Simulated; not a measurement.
# Li8F8, a composed functional: a self-consistent calculation at fixed positions

Program: an electronic-structure code (development build), plane waves with its own PAW datasets. The cell is a known structure type with other elements put in, at an estimated volume, with no exact symmetry. It was generated, and needn't be a real material.

## Input

Lengths are in Å, energies in eV and positions fractional. Keys for the starting density, mixing and convergence are left out.

```yaml
crystal:
  lattice:
    - [5.15612782, 0.01154089, -0.00736734]
    - [0.01021308, 4.5485768, 0.00373497]
    - [0.67519294, 0.00837527, 8.41447461]
  atoms:
    - { symbol: Li, position: [0.881743, 0.393597, 0.346379] }
    - { symbol: Li, position: [0.593669, 0.90116, 0.184083] }
    - { symbol: Li, position: [0.111492, 0.645602, 0.647766] }
    - { symbol: Li, position: [0.392155, 0.118049, 0.837405] }
    - { symbol: Li, position: [0.180895, 0.652618, 0.031183] }
    - { symbol: Li, position: [0.328943, 0.122166, 0.495835] }
    - { symbol: Li, position: [0.801147, 0.367046, 0.966837] }
    - { symbol: Li, position: [0.69301, 0.856424, 0.520574] }
    - { symbol: F, position: [0.064019, 0.867443, 0.285087] }
    - { symbol: F, position: [0.442035, 0.364839, 0.216176] }
    - { symbol: F, position: [0.966683, 0.07673, 0.701073] }
    - { symbol: F, position: [0.538356, 0.561143, 0.787001] }
    - { symbol: F, position: [0.19776, 0.160316, 0.112453] }
    - { symbol: F, position: [0.302718, 0.651424, 0.392147] }
    - { symbol: F, position: [0.815914, 0.843592, 0.867298] }
    - { symbol: F, position: [0.700462, 0.321045, 0.622218] }
kpoints:
  mp_grid: { grid: [4, 4, 2], shift: [0.5, 0.0, 0.5] }
magnetization:
  spin_polarized: false
scf:
  occupations: { method: fermi_dirac, width: 0.0487 }
  lower_state_search: "off"
hamiltonian:
  pseudopotentials: { kind: paw }
  xc: { exchange: { rpbe: 0.31, pbe: 0.69 }, correlation: lda }
basis:
  ecutwfc: 420
```

## Result

- Free energy: -8210.0486 eV per cell, -513.1280 eV per atom (its zero depends on the PAW datasets)
- Energy extrapolated to zero smearing: -8210.0486 eV per cell
- Valence electrons: 80
- k-points at the start of the run: 16
- Spin: not polarised

Electrons near each atom are the smooth valence density's integral over a sphere (radii in Å: Li 1.40, F 0.96). The spheres may overlap, only waves up to 11 Å⁻¹ are summed, and the values aren't ionic charges.

| Atom | Electrons |
|---|---|
| Li 1 | 2.33 |
| Li 2 | 2.35 |
| Li 3 | 2.48 |
| Li 4 | 2.41 |
| Li 5 | 2.37 |
| Li 6 | 2.40 |
| Li 7 | 2.37 |
| Li 8 | 2.39 |
| F 9 | 6.69 |
| F 10 | 6.69 |
| F 11 | 6.71 |
| F 12 | 6.69 |
| F 13 | 6.69 |
| F 14 | 6.69 |
| F 15 | 6.68 |
| F 16 | 6.69 |

Long-wave Fourier components of the smooth valence density, as its integral over the cell times exp(-iG·r), in electrons:

| h k l | d, Å | Re | Im |
|---|---|---|---|
| 0 0 1 | 8.415 | -1.70 | 1.02 |
| 1 0 0 | 5.140 | 0.12 | -2.06 |
| 0 1 0 | 4.548 | 0.85 | -0.77 |
| 1 0 1 | 4.548 | -20.0 | 0.08 |
| 1 0 -1 | 4.241 | 20.4 | -1.16 |
| 0 0 2 | 4.208 | -16.0 | -0.91 |
| 0 1 1 | 4.004 | 3.33 | -0.97 |
| 0 1 -1 | 3.999 | 2.29 | -2.01 |
| 1 1 0 | 3.414 | 17.1 | 4.35 |
| 1 -1 0 | 3.399 | 14.9 | -4.71 |
| 1 0 2 | 3.389 | -0.38 | -2.01 |
| 1 1 1 | 3.224 | -6.09 | 2.93 |
| 1 -1 1 | 3.209 | 6.40 | 1.69 |
| 1 0 -2 | 3.137 | 1.75 | 0.32 |

This state isn't known to be the ground state.
